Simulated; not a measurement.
# NiNaF3, PBE with spin-orbit coupling: a self-consistent calculation at fixed positions

Program: an electronic-structure code (development build), plane waves with its own PAW datasets. The cell is a known structure type with other elements put in, then strained and with its atoms displaced. It was generated, and needn't be a real material.

## Input

Lengths are in Å, energies in eV and positions fractional. Keys for the starting density, mixing and convergence are left out.

```yaml
crystal:
  lattice:
    - [3.746001, -0.100545, 0.047503]
    - [-0.100545, 3.785973, -0.000101]
    - [0.047503, -0.000101, 3.643036]
  atoms:
    - { symbol: Ni, position: [0.003986, 0.986167, 0.009649], spin: 2, spin_axis: [0.01304, -3.0e-05, 0.99991] }
    - { symbol: Na, position: [0.4897, 0.480705, 0.518327] }
    - { symbol: F, position: [0.51223, 0.003665, 0.992312] }
    - { symbol: F, position: [0.006576, 0.518375, 0.988546] }
    - { symbol: F, position: [0.016238, 0.009704, 0.520739] }
kpoints:
  mp_grid: { grid: [5, 5, 5], shift: [0.0, 0.5, 0.0] }
magnetization:
  noncollinear: true
  spin_orbit: true
scf:
  occupations: { method: fermi_dirac, width: 0.015 }
hamiltonian:
  pseudopotentials: { kind: paw_fr }
  xc: pbe
basis:
  ecutwfc: 420
```

## Result

- Free energy: -9752.3356 eV per cell, -1950.4671 eV per atom (its zero depends on the PAW datasets)
- Energy extrapolated to zero smearing: -9752.3353 eV per cell
- Valence electrons: 48
- k-points at the start of the run: 125
- Spin: spinor wavefunctions
- Total spin moment of the cell: about (0.0, 0.0, 0.8) μB

Electrons near each atom are the smooth valence density's integral over a sphere (radii in Å: Ni 1.38, Na 1.40, F 0.96). The spheres may overlap, only waves up to 11 Å⁻¹ are summed, and the values aren't ionic charges. The spin moments are the program's own, under a smooth weight round each atom that overlaps its neighbours', so an atom can show some of a neighbour's spin and they needn't add up to the total.

| Atom | Electrons | Spin moment (x, y, z), μB |
|---|---|---|
| Ni 1 | 19.15 | 0.02, 0.04, 0.69 |
| Na 2 | 8.24 | 0.00, 0.00, 0.00 |
| F 3 | 6.79 | 0.00, 0.01, 0.12 |
| F 4 | 6.80 | 0.00, 0.00, 0.07 |
| F 5 | 6.82 | 0.00, 0.01, 0.14 |

Long-wave Fourier components of the smooth valence density, as the integral over the cell of the density times exp(-iG·r), in electrons:

| h k l | d, Å | Re | Im |
|---|---|---|---|
| 0 1 0 | 3.782 | 13.6 | 0.58 |
| 1 0 0 | 3.741 | 13.5 | -1.24 |
| 0 0 1 | 3.642 | 13.5 | 1.43 |
| 1 -1 0 | 2.734 | 14.0 | -2.12 |
| 1 0 1 | 2.644 | 14.0 | 0.07 |
| 0 1 1 | 2.625 | 13.9 | 1.68 |
| 0 1 -1 | 2.622 | 13.6 | 3.58 |
| 1 1 0 | 2.591 | 13.6 | 2.41 |
| 1 0 -1 | 2.577 | 13.6 | 1.50 |
| 1 -1 1 | 2.205 | -7.54 | -0.84 |
| 1 -1 -1 | 2.168 | -7.39 | -0.86 |
| 1 1 1 | 2.130 | -7.07 | 1.44 |
| 1 1 -1 | 2.093 | -6.82 | 1.41 |
| 0 2 0 | 1.891 | 25.9 | 1.48 |

A later search on this cell and these settings reached a state 18 meV per atom lower, so the state above isn't the ground state.
